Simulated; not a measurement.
# Se6Gd2Ba2Au2, PBE: a self-consistent calculation at fixed positions

Program: an electronic-structure code (development build), plane waves with its own PAW datasets. The cell is strained, with displaced atoms. It was generated, and needn't be a real material.

## Input

Lengths are in Å, energies in eV and positions fractional. Keys for the starting density, mixing and convergence are left out.

```yaml
crystal:
  lattice:
    - [4.212195, -0.012885, 0.006883]
    - [2.127567, -6.813755, -0.010066]
    - [-0.017416, -0.020512, -10.66311]
  atoms:
    - { symbol: Se, position: [0.40438, 0.27158, 0.944341] }
    - { symbol: Se, position: [0.635164, 0.738202, 0.45891] }
    - { symbol: Se, position: [0.678185, 0.715568, 0.057547] }
    - { symbol: Se, position: [0.351137, 0.268015, 0.556561] }
    - { symbol: Gd, position: [0.981318, 0.021328, 0.004252] }
    - { symbol: Gd, position: [0.980281, 0.004256, 0.495471] }
    - { symbol: Ba, position: [0.744766, 0.493489, 0.746816] }
    - { symbol: Ba, position: [0.254572, 0.494896, 0.240248] }
    - { symbol: Se, position: [0.0801, 0.829858, 0.736045] }
    - { symbol: Se, position: [0.904633, 0.162722, 0.240191] }
    - { symbol: Au, position: [0.50375, 0.054448, 0.741965] }
    - { symbol: Au, position: [0.540066, 0.930707, 0.24108] }
kpoints:
  mp_grid: { grid: [5, 3, 2], shift: [0.0, 0.0, 0.5] }
magnetization:
  spin_polarized: false
scf:
  occupations: { method: fermi_dirac }
  lower_state_search: "off"
hamiltonian:
  pseudopotentials: { kind: paw }
  xc: pbe
basis:
  ecutwfc: 420
```

## Result

- Free energy: -89679.3526 eV per cell, -7473.2794 eV per atom (its zero depends on the PAW datasets)
- Energy extrapolated to zero smearing: -89678.5100 eV per cell
- Valence electrons: 190
- k-points at the start of the run: 15
- Spin: not polarised

Electrons near each atom are the smooth valence density's integral over a sphere (radii in Å: Se 1.40, Gd 1.40, Ba 1.40, Au 1.40). The spheres may overlap, only waves up to 11 Å⁻¹ are summed, and the values aren't ionic charges.

| Atom | Electrons |
|---|---|
| Se 1 | 15.18 |
| Se 2 | 15.09 |
| Se 3 | 15.15 |
| Se 4 | 15.19 |
| Gd 5 | 15.92 |
| Gd 6 | 15.90 |
| Ba 7 | 7.39 |
| Ba 8 | 7.39 |
| Se 9 | 15.20 |
| Se 10 | 15.24 |
| Au 11 | 17.99 |
| Au 12 | 17.97 |

Long-wave Fourier components of the smooth valence density, as its integral over the cell times exp(-iG·r), in electrons:

| h k l | d, Å | Re | Im |
|---|---|---|---|
| 0 0 1 | 10.663 | -0.39 | 0.32 |
| 0 1 0 | 6.807 | 54.4 | -1.40 |
| 0 1 1 | 5.748 | 3.54 | -4.22 |
| 0 1 -1 | 5.728 | -8.86 | -2.81 |
| 0 0 2 | 5.332 | 0.35 | -11.2 |
| 0 1 2 | 4.205 | -5.42 | -4.70 |
| 0 1 -2 | 4.189 | -10.6 | 0.63 |
| 1 1 0 | 4.031 | -13.1 | 8.31 |
| 1 0 0 | 4.017 | -13.4 | 11.7 |
| 1 1 -1 | 3.773 | 23.6 | 1.49 |
| 1 1 1 | 3.768 | -19.0 | 1.72 |
| 1 0 -1 | 3.764 | -19.0 | 7.49 |
| 1 0 1 | 3.754 | 18.5 | 2.28 |
| 0 0 3 | 3.554 | -2.72 | 0.05 |

This state isn't known to be the ground state.
